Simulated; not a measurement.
# F4Cl4Sn4, PBE: a self-consistent calculation at fixed positions

Program: an electronic-structure code (development build), plane waves with its own PAW datasets. The cell is a crystal's, with a point defect. It was generated, and needn't be a real material. It carries a charge of +1 e.

## Input

Lengths are in Å, energies in eV and positions fractional. Keys for the starting density, mixing and convergence are left out.

```yaml
crystal:
  lattice:
    - [6.125582, -0.125694, 0.004169]
    - [-0.089562, 4.487685, 0.072518]
    - [0.006897, 0.168394, 10.2954]
  atoms:
    - { symbol: F, position: [0.424273, 0.247686, 0.526428] }
    - { symbol: Cl, position: [0.088666, 0.751371, 0.006839] }
    - { symbol: F, position: [0.897494, 0.241884, 0.983053] }
    - { symbol: F, position: [0.57997, 0.831192, 0.475408] }
    - { symbol: F, position: [0.43043, 0.181737, 0.864262] }
    - { symbol: Cl, position: [0.077871, 0.755283, 0.36438] }
    - { symbol: Cl, position: [0.91865, 0.269211, 0.632496] }
    - { symbol: Cl, position: [0.60709, 0.729287, 0.137817] }
    - { symbol: Sn, position: [0.206408, 0.217538, 0.108995] }
    - { symbol: Sn, position: [0.316368, 0.754204, 0.577589] }
    - { symbol: Sn, position: [0.713751, 0.31096, 0.379534] }
    - { symbol: Sn, position: [0.777873, 0.780242, 0.904112] }
kpoints:
  mp_grid: { grid: [3, 4, 2], shift: [0.0, 0.5, 0.5] }
magnetization:
  spin_polarized: false
scf:
  occupations: { method: gaussian, width: 0.055 }
  lower_state_search: "off"
hamiltonian:
  pseudopotentials: { kind: paw }
  xc: pbe
total_charge: 1
basis:
  ecutwfc: 420
```

## Result

- Free energy: -31656.5704 eV per cell, -2638.0475 eV per atom (its zero depends on the PAW datasets)
- Energy extrapolated to zero smearing: -31656.5600 eV per cell
- Valence electrons: 111
- k-points at the start of the run: 12
- Spin: not polarised

Electrons near each atom are the smooth valence density's integral over a sphere (radii in Å: F 0.96, Cl 1.28, Sn 1.40). The spheres may overlap, only waves up to 11 Å⁻¹ are summed, and the values aren't ionic charges.

| Atom | Electrons |
|---|---|
| F 1 | 6.67 |
| Cl 2 | 6.45 |
| F 3 | 6.67 |
| F 4 | 6.74 |
| F 5 | 6.53 |
| Cl 6 | 6.16 |
| Cl 7 | 6.05 |
| Cl 8 | 6.15 |
| Sn 9 | 11.91 |
| Sn 10 | 12.06 |
| Sn 11 | 11.80 |
| Sn 12 | 12.07 |

Long-wave Fourier components of the smooth valence density, as the integral over the cell of the density times exp(-iG·r), in electrons:

| h k l | d, Å | Re | Im |
|---|---|---|---|
| 0 0 1 | 10.291 | -0.29 | -2.99 |
| 1 0 0 | 6.122 | -3.90 | 2.97 |
| 1 0 1 | 5.267 | 17.9 | 0.81 |
| 1 0 -1 | 5.256 | 17.0 | 5.20 |
| 0 0 2 | 5.146 | 33.9 | 3.04 |
| 0 1 0 | 4.483 | 5.50 | -1.96 |
| 0 1 1 | 4.160 | -0.25 | 1.32 |
| 0 1 -1 | 4.062 | 9.10 | -6.61 |
| 1 0 2 | 3.943 | -29.8 | -2.59 |
| 1 0 -2 | 3.934 | 25.4 | -0.57 |
| 1 -1 0 | 3.689 | -1.98 | -2.64 |
| 1 1 0 | 3.549 | -4.11 | -5.08 |
| 1 -1 -1 | 3.501 | 26.5 | 2.12 |
| 1 -1 1 | 3.445 | 21.4 | -1.73 |

This state isn't known to be the ground state.
